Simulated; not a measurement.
# TaCuN2, a composed functional: a self-consistent calculation at fixed positions

Program: an electronic-structure code (development build), plane waves with its own PAW datasets. The cell is strained, with displaced atoms. It was generated, and needn't be a real material.

## Input

Lengths are in Å, energies in eV and positions fractional. Keys for the starting density, mixing and convergence are left out.

```yaml
crystal:
  lattice:
    - [3.176192, -0.014134, -0.027911]
    - [-1.600336, 2.840923, 0.011515]
    - [-0.043575, -1.894459, 5.857077]
  atoms:
    - { symbol: Ta, position: [0.486066, 0.963351, 0.503032], spin: 0.0 }
    - { symbol: Cu, position: [0.042012, 0.012722, 0.023792], spin: 1.0 }
    - { symbol: "N", position: [0.108702, 0.204254, 0.359984], spin: 0.0 }
    - { symbol: "N", position: [0.8839, 0.744909, 0.64246], spin: 0.0 }
kpoints:
  mp_grid: { grid: [4, 4, 2], shift: [0, 0, 0] }
magnetization:
  spin_polarized: true
scf:
  occupations: { method: fermi_dirac }
hamiltonian:
  pseudopotentials: { kind: paw }
  xc:
    exchange: pbe
    correlation: pbe
    exx: { coeff: 0.279, omega: 0.193 }
basis:
  ecutwfc: 420
```

## Result

The hybrid ran on the mesh above. Its free energy and density were then corrected to a 7×7×3 mesh, by adding the change that a PBE run showed between the two meshes.

- Free energy: -17325.7795 eV per cell, -4331.4449 eV per atom (its zero depends on the PAW datasets)
- Valence electrons: 42
- k-points at the start of the run: 20
- Spin: collinear, with every site's spin moment under 0.01 μB

Electrons near each atom are the smooth valence density's integral over a sphere (radii in Å: Ta 1.40, Cu 1.40, N 1.02). The spheres may overlap, only waves up to 11 Å⁻¹ are summed, and the values aren't ionic charges.

| Atom | Electrons |
|---|---|
| Ta 1 | 11.82 |
| Cu 2 | 18.38 |
| N 3 | 5.19 |
| N 4 | 5.17 |

Long-wave Fourier components of the smooth valence density, as its integral over the cell times exp(-iG·r), in electrons:

| h k l | d, Å | Re | Im |
|---|---|---|---|
| 0 0 1 | 5.855 | 1.07 | -2.37 |
| 0 0 2 | 2.927 | 18.7 | -4.50 |
| 0 1 -1 | 2.798 | 12.9 | 0.30 |
| 1 -1 0 | 2.753 | 12.9 | -2.40 |
| 1 0 0 | 2.720 | 12.7 | -4.03 |
| 0 1 0 | 2.695 | 20.1 | 0.30 |
| 1 0 -1 | 2.645 | 19.2 | -0.97 |
| 1 -1 1 | 2.640 | 18.6 | -5.41 |
| 0 1 -2 | 2.383 | 11.8 | 3.13 |
| 1 -1 -1 | 2.365 | 12.2 | -0.31 |
| 1 0 1 | 2.320 | 10.9 | -4.90 |
| 0 1 1 | 2.204 | 3.70 | -4.35 |
| 1 0 -2 | 2.188 | 4.33 | -0.22 |
| 1 -1 2 | 2.165 | 2.95 | -4.36 |

This state isn't known to be the ground state.
